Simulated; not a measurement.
# Ir4Ge4Rh, r2SCAN: a self-consistent calculation at fixed positions

Program: an electronic-structure code (development build), plane waves with its own PAW datasets. The cell is a crystal's, with a point defect. It was generated, and needn't be a real material.

## Input

Lengths are in Å, energies in eV and positions fractional. Keys for the starting density, mixing and convergence are left out.

```yaml
crystal:
  lattice:
    - [6.513936, 0.059466, -0.012927]
    - [0.053123, 5.779412, -0.027581]
    - [-0.007183, -0.017155, 3.531411]
  atoms:
    - { symbol: Ir, position: [0.182995, 0.995735, 0.25292] }
    - { symbol: Ir, position: [0.79455, 0.998369, 0.71273] }
    - { symbol: Ir, position: [0.694935, 0.489701, 0.765485] }
    - { symbol: Ir, position: [0.317285, 0.485483, 0.275308] }
    - { symbol: Ge, position: [0.591313, 0.185361, 0.233843] }
    - { symbol: Ge, position: [0.411853, 0.8087, 0.742937] }
    - { symbol: Ge, position: [0.111772, 0.305264, 0.775791] }
    - { symbol: Ge, position: [0.892034, 0.692145, 0.236063] }
    - { symbol: Rh, position: [0.067479, 0.678892, 0.700265] }
kpoints:
  mp_grid: { grid: [3, 3, 5], shift: [0.0, 0.0, 0.0] }
magnetization:
  spin_polarized: false
scf:
  occupations: { method: fermi_dirac, width: 0.0504 }
  lower_state_search: "off"
hamiltonian:
  pseudopotentials: { kind: paw }
  xc: r2scan
basis:
  ecutwfc: 500
```

## Result

- Free energy: -71419.9765 eV per cell, -7935.5529 eV per atom (its zero depends on the PAW datasets)
- Energy extrapolated to zero smearing: -71419.9591 eV per cell
- Valence electrons: 141
- k-points at the start of the run: 23
- Spin: not polarised

Electrons near each atom are the smooth valence density's integral over a sphere (radii in Å: Ir 1.40, Ge 1.40, Rh 1.40). The spheres may overlap, only waves up to 11 Å⁻¹ are summed, and the values aren't ionic charges.

| Atom | Electrons |
|---|---|
| Ir 1 | 16.26 |
| Ir 2 | 16.23 |
| Ir 3 | 16.17 |
| Ir 4 | 16.30 |
| Ge 5 | 13.34 |
| Ge 6 | 13.34 |
| Ge 7 | 13.64 |
| Ge 8 | 14.50 |
| Rh 9 | 17.72 |

Long-wave Fourier components of the smooth valence density, as its integral over the cell times exp(-iG·r), in electrons:

| h k l | d, Å | Re | Im |
|---|---|---|---|
| 1 0 0 | 6.513 | 11.1 | -5.14 |
| 0 1 0 | 5.779 | -5.63 | 11.7 |
| 1 1 0 | 4.362 | 2.46 | 14.8 |
| 1 -1 0 | 4.284 | -2.65 | -9.00 |
| 0 0 1 | 3.531 | -4.12 | 11.2 |
| 2 0 0 | 3.256 | -11.7 | -9.99 |
| 1 0 -1 | 3.109 | 8.67 | -6.45 |
| 1 0 1 | 3.099 | -12.8 | 10.4 |
| 0 1 -1 | 3.026 | 8.14 | 0.02 |
| 0 1 1 | 3.000 | -10.2 | -9.84 |
| 0 2 0 | 2.889 | 4.00 | -5.17 |
| 2 1 0 | 2.860 | -27.6 | 7.59 |
| 2 -1 0 | 2.815 | 23.3 | -7.88 |
| 1 1 -1 | 2.758 | -20.2 | -5.29 |

This state isn't known to be the ground state.
